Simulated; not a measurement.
# Fe2CsRbS4, a composed functional: a self-consistent calculation at fixed positions

Program: an electronic-structure code (development build), plane waves with its own PAW datasets. The cell is a crystal's, with a point defect. It was generated, and needn't be a real material.

## Input

Lengths are in Å, energies in eV and positions fractional. Keys for the starting density, mixing and convergence are left out.

```yaml
crystal:
  lattice:
    - [3.672643, 5.922143, 0.002809]
    - [3.679401, -5.926325, 0.002681]
    - [2.096292, -0.00125, -5.135172]
  atoms:
    - { symbol: Fe, position: [0.001124, 0.009717, 0.753027] }
    - { symbol: Fe, position: [0.999592, 0.990034, 0.249794] }
    - { symbol: Cs, position: [0.356397, 0.651834, 0.745284] }
    - { symbol: Rb, position: [0.633024, 0.341787, 0.241842] }
    - { symbol: S, position: [0.29165, 0.074028, 0.953652] }
    - { symbol: S, position: [0.915989, 0.699098, 0.574464] }
    - { symbol: S, position: [0.703107, 0.915554, 0.063749] }
    - { symbol: S, position: [0.081747, 0.30584, 0.428962] }
kpoints:
  mp_grid: { grid: [3, 3, 4], shift: [0.0, 0.0, 0.5] }
magnetization:
  spin_polarized: false
scf:
  occupations: { method: fermi_dirac }
  lower_state_search: "off"
hamiltonian:
  pseudopotentials: { kind: paw }
  xc: { exchange: r2scan, correlation: pbe }
basis:
  ecutwfc: 500
```

## Result

- Free energy: -21561.5482 eV per cell, -2695.1935 eV per atom (its zero depends on the PAW datasets)
- Energy extrapolated to zero smearing: -21561.3774 eV per cell
- Valence electrons: 74
- k-points at the start of the run: 18
- Spin: not polarised

Electrons near each atom are the smooth valence density's integral over a sphere (radii in Å: Fe 1.40, Cs 1.40, Rb 1.40, S 1.32). The spheres may overlap, only waves up to 11 Å⁻¹ are summed, and the values aren't ionic charges.

| Atom | Electrons |
|---|---|
| Fe 1 | 15.77 |
| Fe 2 | 15.87 |
| Cs 3 | 6.70 |
| Rb 4 | 7.46 |
| S 5 | 5.39 |
| S 6 | 5.31 |
| S 7 | 5.36 |
| S 8 | 5.29 |

Long-wave Fourier components of the smooth valence density, as its integral over the cell times exp(-iG·r), in electrons:

| h k l | d, Å | Re | Im |
|---|---|---|---|
| 1 -1 0 | 5.924 | 29.2 | -0.60 |
| 0 1 0 | 5.906 | 26.6 | -0.22 |
| 1 0 0 | 5.901 | 26.0 | 0.06 |
| 0 0 1 | 5.137 | 0.82 | -1.02 |
| 0 1 1 | 4.714 | -0.18 | -0.37 |
| 1 0 1 | 4.712 | 1.02 | 1.14 |
| 1 -1 -1 | 3.881 | 5.90 | -0.69 |
| 1 -1 1 | 3.881 | -4.85 | -0.53 |
| 1 1 1 | 3.513 | 2.82 | -0.97 |
| 1 -2 0 | 3.418 | 30.0 | -0.26 |
| 2 -1 0 | 3.415 | 29.7 | 0.79 |
| 1 1 0 | 3.404 | 23.5 | 0.36 |
| 0 1 -1 | 3.368 | 14.4 | -0.44 |
| 1 0 -1 | 3.367 | -13.6 | -0.97 |

This state isn't known to be the ground state.
